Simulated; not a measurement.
# Tl4P2S8, a composed functional: a self-consistent calculation at fixed positions

Program: an electronic-structure code (development build), plane waves with its own PAW datasets. The cell is a known structure type with other elements put in, at an estimated volume. It was generated, and needn't be a real material.

## Input

Lengths are in Å, energies in eV and positions fractional. Keys for the starting density, mixing and convergence are left out.

```yaml
crystal:
  lattice:
    - [0.0, 6.925742, 0.0]
    - [6.92245, -3.462871, 0.0]
    - [-1.969698, 3.462871, -7.795259]
  atoms:
    - { symbol: Tl, position: [0.16369, 0.03915, 0.71177] }
    - { symbol: Tl, position: [0.83631, 0.96085, 0.28823] }
    - { symbol: Tl, position: [0.4159, 0.68173, 0.84993] }
    - { symbol: Tl, position: [0.5841, 0.31827, 0.15007] }
    - { symbol: P, position: [0.15583, 0.61035, 0.29869] }
    - { symbol: P, position: [0.84417, 0.38965, 0.70131] }
    - { symbol: S, position: [0.31312, 0.89041, 0.26417] }
    - { symbol: S, position: [0.68688, 0.10959, 0.73583] }
    - { symbol: S, position: [0.1249, 0.35869, 0.10889] }
    - { symbol: S, position: [0.8751, 0.64131, 0.89111] }
    - { symbol: S, position: [0.32222, 0.62784, 0.46896] }
    - { symbol: S, position: [0.16334, 0.37216, 0.53104] }
    - { symbol: S, position: [0.67778, 0.37216, 0.53104] }
    - { symbol: S, position: [0.83666, 0.62784, 0.46896] }
kpoints:
  mp_grid: { grid: [3, 3, 3], shift: [0.0, 0.5, 0.5] }
magnetization:
  spin_polarized: false
scf:
  occupations: { method: fermi_dirac }
  lower_state_search: "off"
hamiltonian:
  pseudopotentials: { kind: paw }
  xc:
    exchange: { pbe: { weight: 1.0, kappa: 1.253, mu: 0.1853 } }
    correlation: { pbe: { weight: 1.0, beta: 0.0589 } }
basis:
  ecutwfc: 420
```

## Result

- Free energy: -54291.1837 eV per cell, -3877.9417 eV per atom (its zero depends on the PAW datasets)
- Energy extrapolated to zero smearing: -54291.0922 eV per cell
- Valence electrons: 110
- k-points at the start of the run: 10
- Spin: not polarised

Electrons near each atom are the smooth valence density's integral over a sphere (radii in Å: Tl 1.40, P 1.39, S 1.32). The spheres may overlap, only waves up to 11 Å⁻¹ are summed, and the values aren't ionic charges.

| Atom | Electrons |
|---|---|
| Tl 1 | 11.12 |
| Tl 2 | 11.12 |
| Tl 3 | 11.13 |
| Tl 4 | 11.13 |
| P 5 | 5.46 |
| P 6 | 5.46 |
| S 7 | 5.40 |
| S 8 | 5.40 |
| S 9 | 5.40 |
| S 10 | 5.40 |
| S 11 | 5.65 |
| S 12 | 5.65 |
| S 13 | 5.65 |
| S 14 | 5.65 |

Long-wave Fourier components of the smooth valence density, as its integral over the cell times exp(-iG·r), in electrons:

| h k l | d, Å | Re | Im |
|---|---|---|---|
| 0 0 1 | 7.795 | -7.85 | 0.00 |
| 0 1 0 | 6.712 | -6.40 | 0.00 |
| 1 0 0 | 5.958 | 0.61 | 0.00 |
| 1 -1 1 | 5.958 | 0.61 | 0.00 |
| 0 1 -1 | 5.843 | 1.21 | 0.00 |
| 1 0 1 | 5.517 | -2.33 | 0.00 |
| 1 -1 0 | 5.517 | -2.33 | 0.00 |
| 0 1 1 | 4.563 | -3.54 | 0.00 |
| 1 0 -1 | 4.211 | -15.6 | 0.00 |
| 1 -1 2 | 4.211 | -15.6 | 0.00 |
| 0 0 2 | 3.898 | -17.4 | 0.00 |
| 1 1 0 | 3.838 | 14.2 | 0.00 |
| 1 -2 1 | 3.838 | 14.2 | 0.00 |
| 0 1 -2 | 3.799 | 3.74 | 0.00 |

This state isn't known to be the ground state.
